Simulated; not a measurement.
# Pb4Gd4Ni4, PBE: a self-consistent calculation at fixed positions

Program: an electronic-structure code (development build), plane waves with its own PAW datasets. The cell is a known structure type with other elements put in, then strained and with its atoms displaced. It was generated, and needn't be a real material.

## Input

Lengths are in Å, energies in eV and positions fractional. Keys for the starting density, mixing and convergence are left out.

```yaml
crystal:
  lattice:
    - [7.352046, 0.058845, 0.078667]
    - [0.036427, 4.592266, -0.082128]
    - [0.083515, -0.140846, 7.891775]
  atoms:
    - { symbol: Pb, position: [0.298124, 0.252671, 0.407463] }
    - { symbol: Pb, position: [0.199978, 0.750072, 0.907118] }
    - { symbol: Pb, position: [0.805258, 0.247038, 0.08781] }
    - { symbol: Pb, position: [0.695341, 0.75148, 0.5906] }
    - { symbol: Gd, position: [0.001605, 0.250884, 0.697626] }
    - { symbol: Gd, position: [0.505993, 0.752365, 0.206733] }
    - { symbol: Gd, position: [0.496581, 0.244983, 0.802987] }
    - { symbol: Gd, position: [0.00116, 0.747887, 0.296596] }
    - { symbol: Ni, position: [0.197885, 0.248501, 0.094245] }
    - { symbol: Ni, position: [0.296684, 0.754345, 0.586456] }
    - { symbol: Ni, position: [0.70417, 0.245102, 0.406314] }
    - { symbol: Ni, position: [0.80331, 0.749224, 0.914658] }
kpoints:
  mp_grid: { grid: [3, 4, 3], shift: [0.0, 0.5, 0.5] }
magnetization:
  spin_polarized: false
scf:
  occupations: { method: fermi_dirac }
  lower_state_search: "off"
hamiltonian:
  pseudopotentials: { kind: paw }
  xc: pbe
basis:
  ecutwfc: 420
```

## Result

- Free energy: -108290.1047 eV per cell, -9024.1754 eV per atom (its zero depends on the PAW datasets)
- Energy extrapolated to zero smearing: -108288.3629 eV per cell
- Valence electrons: 200
- k-points at the start of the run: 18
- Spin: not polarised

Electrons near each atom are the smooth valence density's integral over a sphere (radii in Å: Pb 1.40, Gd 1.40, Ni 1.38). The spheres may overlap, only waves up to 11 Å⁻¹ are summed, and the values aren't ionic charges.

| Atom | Electrons |
|---|---|
| Pb 1 | 12.27 |
| Pb 2 | 12.25 |
| Pb 3 | 12.27 |
| Pb 4 | 12.23 |
| Gd 5 | 15.86 |
| Gd 6 | 15.85 |
| Gd 7 | 15.84 |
| Gd 8 | 15.86 |
| Ni 9 | 17.51 |
| Ni 10 | 17.51 |
| Ni 11 | 17.50 |
| Ni 12 | 17.50 |

Long-wave Fourier components of the smooth valence density, as its integral over the cell times exp(-iG·r), in electrons:

| h k l | d, Å | Re | Im |
|---|---|---|---|
| 0 0 1 | 7.887 | -0.14 | -1.75 |
| 1 0 0 | 7.350 | 1.52 | -0.33 |
| 1 0 1 | 5.436 | 12.3 | 0.80 |
| 1 0 -1 | 5.320 | 10.3 | 1.30 |
| 0 1 0 | 4.590 | 1.50 | 0.02 |
| 0 1 -1 | 4.030 | 4.20 | -0.63 |
| 0 0 2 | 3.943 | -0.09 | 0.74 |
| 1 1 0 | 3.922 | -1.49 | -0.39 |
| 0 1 1 | 3.906 | -4.76 | -0.27 |
| 1 -1 0 | 3.864 | -0.53 | 0.87 |
| 2 0 0 | 3.675 | -28.1 | -0.64 |
| 1 1 -1 | 3.539 | -19.1 | 0.93 |
| 1 -1 1 | 3.529 | 20.7 | -2.51 |
| 1 0 2 | 3.507 | -19.1 | -1.22 |

This state isn't known to be the ground state.
